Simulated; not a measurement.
# Cs2Ni2K6, PBE: a self-consistent calculation at fixed positions

Program: an electronic-structure code (development build), plane waves with its own PAW datasets. The cell is a known structure type with other elements put in, at an estimated volume. It was generated, and needn't be a real material.

## Input

Lengths are in Å, energies in eV and positions fractional. Keys for the starting density, mixing and convergence are left out.

```yaml
crystal:
  lattice:
    - [7.747968, 0.0, 0.0]
    - [-3.873984, 6.70994, 0.0]
    - [0.0, 0.0, 6.490845]
  atoms:
    - { symbol: Cs, position: [0.3333, 0.6667, 0.75] }
    - { symbol: Cs, position: [0.6666, 0.3333, 0.25] }
    - { symbol: Ni, position: [0.0, 0.0, 0.0] }
    - { symbol: Ni, position: [0.0, 0.0, 0.5] }
    - { symbol: K, position: [0.15948, 0.31895, 0.25] }
    - { symbol: K, position: [0.84053, 0.15948, 0.75] }
    - { symbol: K, position: [0.68105, 0.84053, 0.25] }
    - { symbol: K, position: [0.84052, 0.68105, 0.75] }
    - { symbol: K, position: [0.15947, 0.84052, 0.25] }
    - { symbol: K, position: [0.31895, 0.15947, 0.75] }
kpoints:
  mp_grid: { grid: [3, 3, 3], shift: [0.0, 0.0, 0.5] }
magnetization:
  spin_polarized: false
scf:
  occupations: { method: fermi_dirac }
  lower_state_search: "off"
hamiltonian:
  pseudopotentials: { kind: paw }
  xc: pbe
basis:
  ecutwfc: 420
```

## Result

- Free energy: -32239.0963 eV per cell, -3223.9096 eV per atom (its zero depends on the PAW datasets)
- Energy extrapolated to zero smearing: -32238.9537 eV per cell
- Valence electrons: 108
- k-points at the start of the run: 8
- Spin: not polarised

Electrons near each atom are the smooth valence density's integral over a sphere (radii in Å: Cs 1.40, Ni 1.38, K 1.40). The spheres may overlap, only waves up to 11 Å⁻¹ are summed, and the values aren't ionic charges.

| Atom | Electrons |
|---|---|
| Cs 1 | 6.71 |
| Cs 2 | 6.71 |
| Ni 3 | 17.50 |
| Ni 4 | 17.50 |
| K 5 | 8.00 |
| K 6 | 8.00 |
| K 7 | 8.00 |
| K 8 | 8.00 |
| K 9 | 8.00 |
| K 10 | 8.00 |

Long-wave Fourier components of the smooth valence density, as its integral over the cell times exp(-iG·r), in electrons:

| h k l | d, Å | Re | Im |
|---|---|---|---|
| 0 1 0 | 6.710 | 37.5 | 0.00 |
| 1 0 0 | 6.710 | 37.5 | 0.00 |
| 1 -1 0 | 6.710 | 37.5 | 0.00 |
| 0 1 1 | 4.665 | 1.21 | 0.00 |
| 0 1 -1 | 4.665 | -1.21 | 0.00 |
| 1 0 1 | 4.665 | -1.21 | 0.00 |
| 1 0 -1 | 4.665 | 1.21 | 0.00 |
| 1 -1 1 | 4.665 | 1.21 | 0.00 |
| 1 -1 -1 | 4.665 | -1.21 | 0.00 |
| 1 1 0 | 3.874 | 27.4 | 0.00 |
| 1 -2 0 | 3.874 | 27.4 | 0.00 |
| 2 -1 0 | 3.874 | 27.4 | 0.01 |
| 0 2 0 | 3.355 | 8.70 | 0.00 |
| 2 0 0 | 3.355 | 8.71 | 0.00 |

This state isn't known to be the ground state.
